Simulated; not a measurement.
# Ta2O5, HSE06: a self-consistent calculation at fixed positions

Program: an electronic-structure code (development build), plane waves with its own PAW datasets. The cell is strained, with displaced atoms. It was generated, and needn't be a real material.

## Input

Lengths are in Å, energies in eV and positions fractional. Keys for the starting density, mixing and convergence are left out.

```yaml
crystal:
  lattice:
    - [2.48166154, 2.32619971, -0.06379183]
    - [2.58520169, -2.44133197, 0.00757943]
    - [1.83264061, 0.04417244, -5.48135715]
  atoms:
    - { symbol: Ta, position: [0.25260971, 0.21581594, 0.70895555] }
    - { symbol: Ta, position: [0.76742817, 0.80782417, 0.25975038] }
    - { symbol: O, position: [0.3510185, 0.02925241, 0.11099471] }
    - { symbol: O, position: [0.99054212, 0.6636457, 0.9214595] }
    - { symbol: O, position: [0.80010123, 0.43503454, 0.66395268] }
    - { symbol: O, position: [0.62787488, 0.22253063, 0.32271118] }
    - { symbol: O, position: [0.18497867, 0.80453654, 0.48152973] }
kpoints:
  mp_grid: { grid: [4, 4, 2], shift: [0, 0, 0] }
magnetization:
  spin_polarized: false
scf:
  occupations: { method: gaussian, width: 0.1162 }
hamiltonian:
  pseudopotentials: { kind: paw }
  xc: hse06
basis:
  ecutwfc: 420
```

## Result

The hybrid ran on the mesh above. Its free energy and density were then corrected to a 6×5×4 mesh, by adding the change that a PBE run showed between the two meshes.

- Free energy: -22698.7295 eV per cell, -3242.6756 eV per atom (its zero depends on the PAW datasets)
- Valence electrons: 56
- k-points at the start of the run: 20
- Spin: not polarised

Electrons near each atom are the smooth valence density's integral over a sphere (radii in Å: Ta 1.40, O 0.95). The spheres may overlap, only waves up to 11 Å⁻¹ are summed, and the values aren't ionic charges.

| Atom | Electrons |
|---|---|
| Ta 1 | 11.76 |
| Ta 2 | 12.86 |
| O 3 | 5.91 |
| O 4 | 5.78 |
| O 5 | 6.05 |
| O 6 | 6.22 |
| O 7 | 5.93 |

Long-wave Fourier components of the smooth valence density, as its integral over the cell times exp(-iG·r), in electrons:

| h k l | d, Å | Re | Im |
|---|---|---|---|
| 0 0 1 | 5.459 | -4.72 | -2.17 |
| 0 1 0 | 3.466 | 4.52 | 0.92 |
| 1 0 0 | 3.290 | 2.63 | -0.02 |
| 0 1 1 | 3.261 | 9.69 | -6.97 |
| 1 0 1 | 3.188 | 10.2 | 6.26 |
| 0 0 2 | 2.729 | -7.98 | -2.14 |
| 0 1 -1 | 2.677 | -5.45 | 11.2 |
| 1 0 -1 | 2.553 | -6.34 | -7.10 |
| 1 1 1 | 2.515 | -1.64 | -0.35 |
| 1 0 2 | 2.415 | -0.76 | -5.33 |
| 0 1 2 | 2.411 | -6.11 | 6.26 |
| 1 1 0 | 2.391 | -7.27 | 1.30 |
| 1 -1 0 | 2.381 | -2.67 | -14.2 |
| 1 -1 1 | 2.208 | 2.82 | 0.56 |

This state isn't known to be the ground state.
